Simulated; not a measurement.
# AlPO4, PBE: a self-consistent calculation at fixed positions

Program: an electronic-structure code (development build), plane waves with its own PAW datasets. The cell is strained, with displaced atoms. It was generated, and needn't be a real material.

## Input

Lengths are in Å, energies in eV and positions fractional. Keys for the starting density, mixing and convergence are left out.

```yaml
crystal:
  lattice:
    - [3.843491, -0.000367, 0.000257]
    - [-0.000239, 2.509009, 1.8e-05]
    - [0.183622, 1.2e-05, 4.036007]
  atoms:
    - { symbol: Al, position: [0.973755, 0.960107, 0.989396] }
    - { symbol: P, position: [0.522586, 0.489669, 0.509305] }
    - { symbol: O, position: [0.695065, 0.998374, 0.359223] }
    - { symbol: O, position: [0.30146, 0.992914, 0.683085] }
    - { symbol: O, position: [0.820941, 0.445277, 0.809062] }
    - { symbol: O, position: [0.207848, 0.458103, 0.172574] }
kpoints:
  mp_grid: { grid: [5, 7, 5], shift: [0.0, 0.5, 0.0] }
magnetization:
  spin_polarized: false
scf:
  occupations: { method: fermi_dirac }
  lower_state_search: "off"
hamiltonian:
  pseudopotentials: { kind: paw }
  xc: pbe
basis:
  ecutwfc: 420
```

## Result

- Free energy: -3560.7528 eV per cell, -593.4588 eV per atom (its zero depends on the PAW datasets)
- Energy extrapolated to zero smearing: -3560.7528 eV per cell
- Valence electrons: 32
- k-points at the start of the run: 88
- Spin: not polarised

Electrons near each atom are the smooth valence density's integral over a sphere (radii in Å: Al 1.40, P 1.39, O 0.95). The spheres may overlap, only waves up to 11 Å⁻¹ are summed, and the values aren't ionic charges.

| Atom | Electrons |
|---|---|
| Al 1 | 7.81 |
| P 2 | 10.24 |
| O 3 | 6.37 |
| O 4 | 6.20 |
| O 5 | 6.25 |
| O 6 | 6.04 |

Long-wave Fourier components of the smooth valence density, as its integral over the cell times exp(-iG·r), in electrons:

| h k l | d, Å | Re | Im |
|---|---|---|---|
| 0 0 1 | 4.036 | -2.32 | 1.19 |
| 1 0 0 | 3.840 | -1.01 | 0.02 |
| 1 0 1 | 2.847 | 3.85 | -1.02 |
| 1 0 -1 | 2.721 | 4.79 | -2.07 |
| 0 1 0 | 2.509 | -0.38 | -2.19 |
| 0 1 1 | 2.131 | -5.59 | -0.58 |
| 0 1 -1 | 2.131 | -5.96 | -1.19 |
| 1 -1 0 | 2.100 | -4.28 | 0.89 |
| 1 1 0 | 2.100 | -3.63 | -0.59 |
| 0 0 2 | 2.018 | -6.43 | 0.29 |
| 2 0 0 | 1.920 | -8.75 | 0.61 |
| 1 -1 1 | 1.883 | 9.04 | -2.14 |
| 1 1 1 | 1.882 | 9.47 | 0.54 |
| 1 -1 -1 | 1.845 | -8.78 | 2.01 |

This state isn't known to be the ground state.
